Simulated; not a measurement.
# Gd3Ag3Ge3, PBE: a self-consistent calculation at fixed positions

Program: an electronic-structure code (development build), plane waves with its own PAW datasets. The cell is strained, with displaced atoms. It was generated, and needn't be a real material.

## Input

Lengths are in Å, energies in eV and positions fractional. Keys for the starting density, mixing and convergence are left out.

```yaml
crystal:
  lattice:
    - [7.046959, -0.29195, 0.034893]
    - [-3.776316, 6.399544, -0.186333]
    - [0.020618, -0.115235, 4.284488]
  atoms:
    - { symbol: Gd, position: [0.410653, 0.993306, 0.012518] }
    - { symbol: Gd, position: [0.578688, 0.57322, 0.015931] }
    - { symbol: Gd, position: [0.999394, 0.415046, 0.025606] }
    - { symbol: Ag, position: [0.737671, 0.989658, 0.49114] }
    - { symbol: Ag, position: [0.228621, 0.250875, 0.513142] }
    - { symbol: Ag, position: [0.027535, 0.777363, 0.506934] }
    - { symbol: Ge, position: [0.657953, 0.308765, 0.495235] }
    - { symbol: Ge, position: [0.334163, 0.646402, 0.464823] }
    - { symbol: Ge, position: [0.011609, 0.008801, 0.018831] }
kpoints:
  mp_grid: { grid: [3, 3, 4], shift: [0.0, 0.0, 0.5] }
magnetization:
  spin_polarized: false
scf:
  occupations: { method: fermi_dirac }
  lower_state_search: "off"
hamiltonian:
  pseudopotentials: { kind: paw }
  xc: pbe
basis:
  ecutwfc: 420
```

## Result

- Free energy: -63636.9285 eV per cell, -7070.7698 eV per atom (its zero depends on the PAW datasets)
- Energy extrapolated to zero smearing: -63635.6599 eV per cell
- Valence electrons: 153
- k-points at the start of the run: 18
- Spin: not polarised

Electrons near each atom are the smooth valence density's integral over a sphere (radii in Å: Gd 1.40, Ag 1.40, Ge 1.40). The spheres may overlap, only waves up to 11 Å⁻¹ are summed, and the values aren't ionic charges.

| Atom | Electrons |
|---|---|
| Gd 1 | 15.90 |
| Gd 2 | 15.88 |
| Gd 3 | 15.94 |
| Ag 4 | 18.18 |
| Ag 5 | 18.22 |
| Ag 6 | 18.08 |
| Ge 7 | 13.05 |
| Ge 8 | 13.16 |
| Ge 9 | 13.04 |

Long-wave Fourier components of the smooth valence density, as its integral over the cell times exp(-iG·r), in electrons:

| h k l | d, Å | Re | Im |
|---|---|---|---|
| 1 -1 0 | 6.348 | 5.79 | 3.21 |
| 0 1 0 | 6.231 | 8.55 | -1.94 |
| 1 0 0 | 5.920 | 5.84 | -4.89 |
| 0 0 1 | 4.280 | -17.4 | -7.73 |
| 1 -2 0 | 3.711 | 0.17 | -0.53 |
| 0 1 -1 | 3.619 | -6.42 | -1.32 |
| 1 -1 1 | 3.604 | 1.93 | -1.16 |
| 2 -1 0 | 3.515 | 4.07 | -8.92 |
| 1 0 -1 | 3.502 | -2.08 | 0.07 |
| 1 -1 -1 | 3.495 | -5.15 | -5.67 |
| 1 1 0 | 3.455 | 7.09 | 4.85 |
| 0 1 1 | 3.443 | -2.79 | 1.47 |
| 1 0 1 | 3.436 | -1.51 | 1.77 |
| 2 -2 0 | 3.174 | 7.89 | 4.57 |

This state isn't known to be the ground state.
